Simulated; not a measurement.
# Ge2PrRu2, r2SCAN +U with spin-orbit coupling: a self-consistent calculation at fixed positions

Program: an electronic-structure code (development build), plane waves with its own PAW datasets. The cell is a known structure type with other elements put in, at an estimated volume. It was generated, and needn't be a real material.

## Input

Lengths are in Å, energies in eV and positions fractional. Keys for the starting density, mixing and convergence are left out.

```yaml
crystal:
  lattice:
    - [0.0, 4.250567, 0.0]
    - [4.250567, 0.0, 0.0]
    - [2.125283, 2.125283, -4.955339]
  atoms:
    - { symbol: Ge, position: [0.375, 0.375, 0.25] }
    - { symbol: Ge, position: [0.625, 0.625, 0.75] }
    - { symbol: Pr, position: [0.0, 0.0, 0.0] }
    - { symbol: Ru, position: [0.75, 0.25, 0.5] }
    - { symbol: Ru, position: [0.25, 0.75, 0.5] }
kpoints:
  mp_grid: { grid: [5, 5, 4], shift: [0.0, 0.0, 0.5] }
magnetization:
  noncollinear: true
  spin_orbit: true
scf:
  occupations: { method: gaussian, width: 0.2531 }
hamiltonian:
  pseudopotentials: { kind: paw_fr }
  xc: r2scan
  hubbard:
    projectors: all-electron-ortho-atomic
    sites: [{ species: Ru, l: d, u: 2.66, j: 0.37 }]
basis:
  ecutwfc: 500
```

## Result

- Free energy: -27300.3578 eV per cell, -5460.0716 eV per atom (its zero depends on the PAW datasets)
- Energy extrapolated to zero smearing: -27300.1950 eV per cell
- Valence electrons: 73
- k-points at the start of the run: 30
- Spin: spinor wavefunctions, with every site's spin moment under 0.01 μB

Electrons near each atom are the smooth valence density's integral over a sphere (radii in Å: Ge 1.40, Pr 1.40, Ru 1.40). The spheres may overlap, only waves up to 11 Å⁻¹ are summed, and the values aren't ionic charges.

| Atom | Electrons |
|---|---|
| Ge 1 | 13.51 |
| Ge 2 | 13.51 |
| Pr 3 | 10.32 |
| Ru 4 | 15.42 |
| Ru 5 | 15.42 |

Eigenvalues of the Hubbard occupation matrices (spin and orbital together):

- Ru 4 4d: 0.63 0.63 0.74 0.74 0.76 0.76 0.80 0.80 0.83 0.83
- Ru 5 4d: 0.63 0.63 0.74 0.74 0.76 0.76 0.80 0.80 0.83 0.83

Long-wave Fourier components of the smooth valence density, as its integral over the cell times exp(-iG·r), in electrons:

| h k l | d, Å | Re | Im |
|---|---|---|---|
| 0 0 1 | 4.955 | -17.4 | 0.00 |
| 0 1 0 | 3.906 | -8.00 | 0.00 |
| 0 1 1 | 3.906 | -8.00 | 0.00 |
| 1 0 0 | 3.906 | -8.00 | 0.00 |
| 1 0 1 | 3.906 | -8.00 | 0.00 |
| 1 1 1 | 3.006 | 5.45 | 0.00 |
| 1 -1 0 | 3.006 | 5.45 | 0.00 |
| 0 1 2 | 2.608 | 17.0 | 0.00 |
| 0 1 -1 | 2.608 | 17.0 | 0.00 |
| 1 0 2 | 2.608 | 17.0 | 0.00 |
| 1 0 -1 | 2.608 | 17.0 | 0.00 |
| 1 1 0 | 2.570 | 20.8 | 0.00 |
| 1 1 2 | 2.570 | 20.8 | 0.00 |
| 1 -1 1 | 2.570 | 20.8 | 0.00 |

A later search on this cell and these settings reached a state 239 meV per atom lower, so the state above isn't the ground state. An open f shell has many self-consistent states, and a run often ends in a higher one.
